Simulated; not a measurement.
# SrSe, r2SCAN: a self-consistent calculation at fixed positions

Program: an electronic-structure code (development build), plane waves with its own PAW datasets. The cell is a known structure type with other elements put in, then strained and with its atoms displaced. It was generated, and needn't be a real material.

## Input

Lengths are in Å, energies in eV and positions fractional. Keys for the starting density, mixing and convergence are left out.

```yaml
crystal:
  lattice:
    - [0.028829, 2.967622, 2.994772]
    - [3.00447, -0.018065, 3.041666]
    - [2.965762, 2.975808, 0.020643]
  atoms:
    - { symbol: Sr, position: [0.906924, 0.989097, 0.054287] }
    - { symbol: Se, position: [0.473225, 0.516142, 0.528459] }
kpoints:
  mp_grid: { grid: [5, 5, 5], shift: [0.0, 0.0, 0.0] }
magnetization:
  spin_polarized: false
scf:
  occupations: { method: fermi_dirac }
  lower_state_search: "off"
hamiltonian:
  pseudopotentials: { kind: paw }
  xc: r2scan
basis:
  ecutwfc: 500
```

## Result

- Free energy: -9037.5596 eV per cell, -4518.7798 eV per atom (its zero depends on the PAW datasets)
- Energy extrapolated to zero smearing: -9037.5596 eV per cell
- Valence electrons: 26
- k-points at the start of the run: 63
- Spin: not polarised

Electrons near each atom are the smooth valence density's integral over a sphere (radii in Å: Sr 1.40, Se 1.40). The spheres may overlap, only waves up to 11 Å⁻¹ are summed, and the values aren't ionic charges.

| Atom | Electrons |
|---|---|
| Sr 1 | 8.14 |
| Se 2 | 15.30 |

Long-wave Fourier components of the smooth valence density, as the integral over the cell of the density times exp(-iG·r), in electrons:

| h k l | d, Å | Re | Im |
|---|---|---|---|
| 0 1 0 | 3.488 | -6.55 | 1.60 |
| 1 1 1 | 3.460 | -6.77 | 3.02 |
| 0 0 1 | 3.428 | -6.68 | 0.32 |
| 1 0 0 | 3.416 | -7.28 | 0.97 |
| 1 1 0 | 3.007 | 14.7 | 3.53 |
| 1 0 1 | 2.981 | 15.4 | 0.98 |
| 0 1 1 | 2.970 | 14.9 | -4.27 |
| 1 2 1 | 2.137 | 10.6 | -0.76 |
| 0 1 -1 | 2.126 | 10.6 | 1.69 |
| 2 1 1 | 2.108 | 9.78 | 2.50 |
| 1 -1 0 | 2.107 | 10.1 | 3.46 |
| 1 1 2 | 2.101 | 10.4 | -2.41 |
| 1 0 -1 | 2.090 | 9.15 | 4.79 |
| 1 2 0 | 1.826 | -5.61 | 1.46 |

This state isn't known to be the ground state.
